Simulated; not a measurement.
# NaO3Fe2, PBEsol: a self-consistent calculation at fixed positions

Program: an electronic-structure code (development build), plane waves with its own PAW datasets. The cell is strained, with displaced atoms. It was generated, and needn't be a real material.

## Input

Lengths are in Å, energies in eV and positions fractional. Keys for the starting density, mixing and convergence are left out.

```yaml
crystal:
  lattice:
    - [3.012844, 0.000293, 0.000378]
    - [-1.506168, 2.608786, -0.000594]
    - [0.000965, -0.001193, 7.692733]
  atoms:
    - { symbol: Na, position: [0.982509, 0.997671, 0.497807] }
    - { symbol: O, position: [0.337424, 0.67183, 0.668518] }
    - { symbol: O, position: [0.660057, 0.324151, 0.331296] }
    - { symbol: O, position: [0.007092, 1.4e-05, 0.000961] }
    - { symbol: Fe, position: [0.325911, 0.657962, 0.168284], spin: 4.0 }
    - { symbol: Fe, position: [0.663115, 0.326874, 0.83728], spin: 4.0 }
kpoints:
  mp_grid: { grid: [7, 7, 3], shift: [0.0, 0.0, 0.0] }
magnetization:
  spin_polarized: true
  magnetic_field: -158.23
scf:
  occupations: { method: fermi_dirac }
hamiltonian:
  pseudopotentials: { kind: paw }
  xc: pbesol
basis:
  ecutwfc: 420
```

## Result

- Free energy: -12055.0567 eV per cell, -2009.1761 eV per atom (its zero depends on the PAW datasets)
- Energy extrapolated to zero smearing: -12055.0175 eV per cell
- Valence electrons: 59
- k-points at the start of the run: 74
- Spin: collinear
- Total spin moment of the cell: about -9.0 μB

Electrons near each atom are the smooth valence density's integral over a sphere (radii in Å: Na 1.40, O 0.95, Fe 1.40). The spheres may overlap, only waves up to 11 Å⁻¹ are summed, and the values aren't ionic charges. The spin moments are the program's own, from other spheres that don't overlap.

| Atom | Electrons | Spin moment, μB |
|---|---|---|
| Na 1 | 8.99 | -0.01 |
| O 2 | 5.60 | -0.41 |
| O 3 | 5.62 | -0.40 |
| O 4 | 5.67 | -0.35 |
| Fe 5 | 15.42 | -3.61 |
| Fe 6 | 15.39 | -3.61 |

Long-wave Fourier components of the smooth valence density, as its integral over the cell times exp(-iG·r), in electrons:

| h k l | d, Å | Re | Im |
|---|---|---|---|
| 0 0 1 | 7.693 | 6.71 | -0.41 |
| 0 0 2 | 3.846 | -5.27 | 0.56 |
| 1 0 0 | 2.609 | -4.15 | 0.13 |
| 0 1 0 | 2.609 | -3.90 | -0.46 |
| 1 -1 0 | 2.609 | -4.31 | 0.57 |
| 0 0 3 | 2.564 | -14.7 | 0.76 |
| 1 0 1 | 2.471 | -14.5 | -1.23 |
| 1 0 -1 | 2.471 | 4.08 | -0.24 |
| 1 -1 1 | 2.471 | 3.64 | -1.13 |
| 0 1 -1 | 2.471 | -14.5 | -1.19 |
| 0 1 1 | 2.470 | 3.21 | 0.05 |
| 1 -1 -1 | 2.470 | -14.6 | -0.77 |
| 1 -1 2 | 2.159 | 33.5 | -0.39 |
| 0 1 -2 | 2.159 | -3.59 | -0.83 |

This state isn't known to be the ground state.
